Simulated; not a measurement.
# YPd2Si2, a composed functional: a self-consistent calculation at fixed positions

Program: an electronic-structure code (development build), plane waves with its own PAW datasets. The cell is strained, with displaced atoms. It was generated, and needn't be a real material.

## Input

Lengths are in Å, energies in eV and positions fractional. Keys for the starting density, mixing and convergence are left out.

```yaml
crystal:
  lattice:
    - [-0.155055, 4.059304, -0.058123]
    - [4.069253, -0.155055, -0.065321]
    - [2.035025, 2.021464, -4.969737]
  atoms:
    - { symbol: "Y", position: [0.012717, 0.991265, 0.981409] }
    - { symbol: Pd, position: [0.750768, 0.277567, 0.473797] }
    - { symbol: Pd, position: [0.247038, 0.749501, 0.541248] }
    - { symbol: Si, position: [0.370492, 0.36946, 0.268958] }
    - { symbol: Si, position: [0.588332, 0.619462, 0.742763] }
kpoints:
  mp_grid: { grid: [5, 5, 4], shift: [0.5, 0.0, 0.5] }
magnetization:
  spin_polarized: false
scf:
  occupations: { method: cold, width: 0.0951 }
  lower_state_search: "off"
hamiltonian:
  pseudopotentials: { kind: paw }
  xc: { exchange: r2scan, correlation: pbe }
basis:
  ecutwfc: 500
```

## Result

- Free energy: -19111.3139 eV per cell, -3822.2628 eV per atom (its zero depends on the PAW datasets)
- Energy extrapolated to zero smearing: -19111.3138 eV per cell
- Valence electrons: 55
- k-points at the start of the run: 50
- Spin: not polarised

Electrons near each atom are the smooth valence density's integral over a sphere (radii in Å: Y 1.40, Pd 1.40, Si 1.40). The spheres may overlap, only waves up to 11 Å⁻¹ are summed, and the values aren't ionic charges.

| Atom | Electrons |
|---|---|
| Y 1 | 8.88 |
| Pd 2 | 17.87 |
| Pd 3 | 17.94 |
| Si 4 | 3.98 |
| Si 5 | 4.19 |

Long-wave Fourier components of the smooth valence density, as its integral over the cell times exp(-iG·r), in electrons:

| h k l | d, Å | Re | Im |
|---|---|---|---|
| 0 0 1 | 4.904 | -22.0 | 2.36 |
| 0 1 1 | 3.796 | 0.77 | 1.60 |
| 1 0 1 | 3.783 | 9.98 | -0.18 |
| 0 1 0 | 3.707 | 1.56 | 0.48 |
| 1 0 0 | 3.703 | 4.04 | -0.88 |
| 1 -1 0 | 2.983 | -15.8 | -2.63 |
| 1 1 1 | 2.762 | -15.3 | 3.39 |
| 0 1 2 | 2.589 | 11.9 | -0.02 |
| 1 0 2 | 2.582 | -2.82 | 1.47 |
| 1 -1 -1 | 2.552 | 23.9 | 1.72 |
| 1 -1 1 | 2.546 | 23.2 | 0.77 |
| 1 0 -1 | 2.507 | 0.35 | -0.91 |
| 0 1 -1 | 2.505 | 10.8 | -0.41 |
| 1 1 2 | 2.453 | 21.6 | -2.38 |

This state isn't known to be the ground state.
